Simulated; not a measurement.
# Cl2B2N2H10, r2SCAN: a self-consistent calculation at fixed positions

Program: an electronic-structure code (development build), plane waves with its own PAW datasets. The cell is strained, with displaced atoms. It was generated, and needn't be a real material.

## Input

Lengths are in Å, energies in eV and positions fractional. Keys for the starting density, mixing and convergence are left out.

```yaml
crystal:
  lattice:
    - [3.286692, 2.914866, 0.011047]
    - [3.279441, -2.906661, 0.000698]
    - [-0.014528, -0.014487, -8.161305]
  atoms:
    - { symbol: Cl, position: [0.663599, 0.338513, 0.167628] }
    - { symbol: Cl, position: [0.346435, 0.666741, 0.651128] }
    - { symbol: B, position: [0.837094, 0.142657, 0.978632] }
    - { symbol: B, position: [0.141104, 0.843434, 0.491258] }
    - { symbol: "N", position: [0.109566, 0.907771, 0.055083] }
    - { symbol: "N", position: [0.878965, 0.100799, 0.543004] }
    - { symbol: H, position: [0.975262, 0.325967, 0.911027] }
    - { symbol: H, position: [0.032496, 0.660475, 0.416355] }
    - { symbol: H, position: [0.674681, 0.016474, 0.923525] }
    - { symbol: H, position: [0.319566, 0.974702, 0.408228] }
    - { symbol: H, position: [0.235644, 0.785085, 0.963974] }
    - { symbol: H, position: [0.785617, 0.218403, 0.446635] }
    - { symbol: H, position: [0.024019, 0.739782, 0.121784] }
    - { symbol: H, position: [0.986058, 0.258161, 0.60838] }
    - { symbol: H, position: [0.260003, 0.990841, 0.118654] }
    - { symbol: H, position: [0.752394, 0.014519, 0.61741] }
kpoints:
  mp_grid: { grid: [4, 4, 3], shift: [0.5, 0.0, 0.0] }
magnetization:
  spin_polarized: false
scf:
  occupations: { method: gaussian, width: 0.0239 }
  lower_state_search: "off"
hamiltonian:
  pseudopotentials: { kind: paw }
  xc: r2scan
basis:
  ecutwfc: 500
```

## Result

- Free energy: -3416.2282 eV per cell, -213.5143 eV per atom (its zero depends on the PAW datasets)
- Energy extrapolated to zero smearing: -3416.2282 eV per cell
- Valence electrons: 40
- k-points at the start of the run: 24
- Spin: not polarised

Electrons near each atom are the smooth valence density's integral over a sphere (radii in Å: Cl 1.28, B 1.15, N 1.02, H 0.66). The spheres may overlap, only waves up to 11 Å⁻¹ are summed, and the values aren't ionic charges.

| Atom | Electrons |
|---|---|
| Cl 1 | 6.34 |
| Cl 2 | 6.47 |
| B 3 | 3.76 |
| B 4 | 3.98 |
| N 5 | 5.66 |
| N 6 | 5.73 |
| H 7 | 0.81 |
| H 8 | 0.85 |
| H 9 | 0.94 |
| H 10 | 0.79 |
| H 11 | 0.91 |
| H 12 | 0.98 |
| H 13 | 0.94 |
| H 14 | 0.94 |
| H 15 | 1.10 |
| H 16 | 1.12 |

Long-wave Fourier components of the smooth valence density, as its integral over the cell times exp(-iG·r), in electrons:

| h k l | d, Å | Re | Im |
|---|---|---|---|
| 0 0 1 | 8.161 | -0.71 | -0.74 |
| 1 0 0 | 4.361 | 5.63 | 0.41 |
| 0 1 0 | 4.351 | 6.54 | 0.00 |
| 0 0 2 | 4.081 | 9.42 | -11.6 |
| 1 0 -1 | 3.855 | -2.98 | 1.63 |
| 0 1 1 | 3.840 | -3.09 | -2.03 |
| 0 1 -1 | 3.839 | 3.87 | -2.05 |
| 1 0 1 | 3.839 | 3.05 | 1.08 |
| 1 1 0 | 3.283 | 18.5 | -0.10 |
| 1 1 -1 | 3.050 | -0.41 | -0.24 |
| 1 1 1 | 3.042 | -0.51 | -1.03 |
| 1 0 -2 | 2.987 | 8.40 | -0.79 |
| 0 1 2 | 2.977 | 8.93 | 0.47 |
| 0 1 -2 | 2.976 | 7.56 | 0.25 |

This state isn't known to be the ground state.
